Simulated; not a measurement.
# Bi2O4ClGd, PBE: a self-consistent calculation at fixed positions

Program: an electronic-structure code (development build), plane waves with its own PAW datasets. The cell is strained, with displaced atoms. It was generated, and needn't be a real material.

## Input

Lengths are in Å, energies in eV and positions fractional. Keys for the starting density, mixing and convergence are left out.

```yaml
crystal:
  lattice:
    - [3.876002, 0.033728, -0.006538]
    - [0.033728, 3.8334, 0.013554]
    - [-0.01505, 0.0312, 8.943511]
  atoms:
    - { symbol: Bi, position: [0.435452, 0.443177, 0.71952] }
    - { symbol: Bi, position: [0.399632, 0.458152, 0.301266] }
    - { symbol: O, position: [0.430195, 0.994901, 0.849901] }
    - { symbol: O, position: [0.024471, 0.509674, 0.820413] }
    - { symbol: O, position: [0.584024, 0.077157, 0.172123] }
    - { symbol: O, position: [0.023961, 0.54298, 0.187111] }
    - { symbol: Cl, position: [0.996903, 0.982479, 0.499558] }
    - { symbol: Gd, position: [0.988281, 0.985551, 0.99876] }
kpoints:
  mp_grid: { grid: [5, 5, 2], shift: [0.5, 0.0, 0.5] }
magnetization:
  spin_polarized: false
scf:
  occupations: { method: fermi_dirac }
  lower_state_search: "off"
hamiltonian:
  pseudopotentials: { kind: paw }
  xc: pbe
basis:
  ecutwfc: 420
```

## Result

- Free energy: -37469.1711 eV per cell, -4683.6464 eV per atom (its zero depends on the PAW datasets)
- Energy extrapolated to zero smearing: -37468.7961 eV per cell
- Valence electrons: 79
- k-points at the start of the run: 25
- Spin: not polarised

Electrons near each atom are the smooth valence density's integral over a sphere (radii in Å: Bi 1.40, O 0.95, Cl 1.28, Gd 1.40). The spheres may overlap, only waves up to 11 Å⁻¹ are summed, and the values aren't ionic charges.

| Atom | Electrons |
|---|---|
| Bi 1 | 13.16 |
| Bi 2 | 13.35 |
| O 3 | 5.74 |
| O 4 | 5.83 |
| O 5 | 5.71 |
| O 6 | 5.84 |
| Cl 7 | 6.21 |
| Gd 8 | 15.89 |

Long-wave Fourier components of the smooth valence density, as its integral over the cell times exp(-iG·r), in electrons:

| h k l | d, Å | Re | Im |
|---|---|---|---|
| 0 0 1 | 8.943 | 14.1 | -0.02 |
| 0 0 2 | 4.472 | -11.5 | 3.64 |
| 1 0 0 | 3.876 | 1.43 | -9.62 |
| 0 1 0 | 3.833 | -1.74 | -4.78 |
| 1 0 -1 | 3.561 | 8.69 | 3.54 |
| 1 0 1 | 3.551 | 13.3 | 1.39 |
| 0 1 1 | 3.532 | 12.8 | 1.71 |
| 0 1 -1 | 3.514 | 13.5 | 1.45 |
| 0 0 3 | 2.981 | 0.27 | 0.50 |
| 1 0 -2 | 2.934 | 17.3 | 8.58 |
| 1 0 2 | 2.924 | 27.8 | 6.05 |
| 0 1 2 | 2.920 | 27.3 | 4.38 |
| 0 1 -2 | 2.900 | 29.3 | 6.32 |
| 1 1 0 | 2.749 | 8.29 | 16.8 |

This state isn't known to be the ground state.
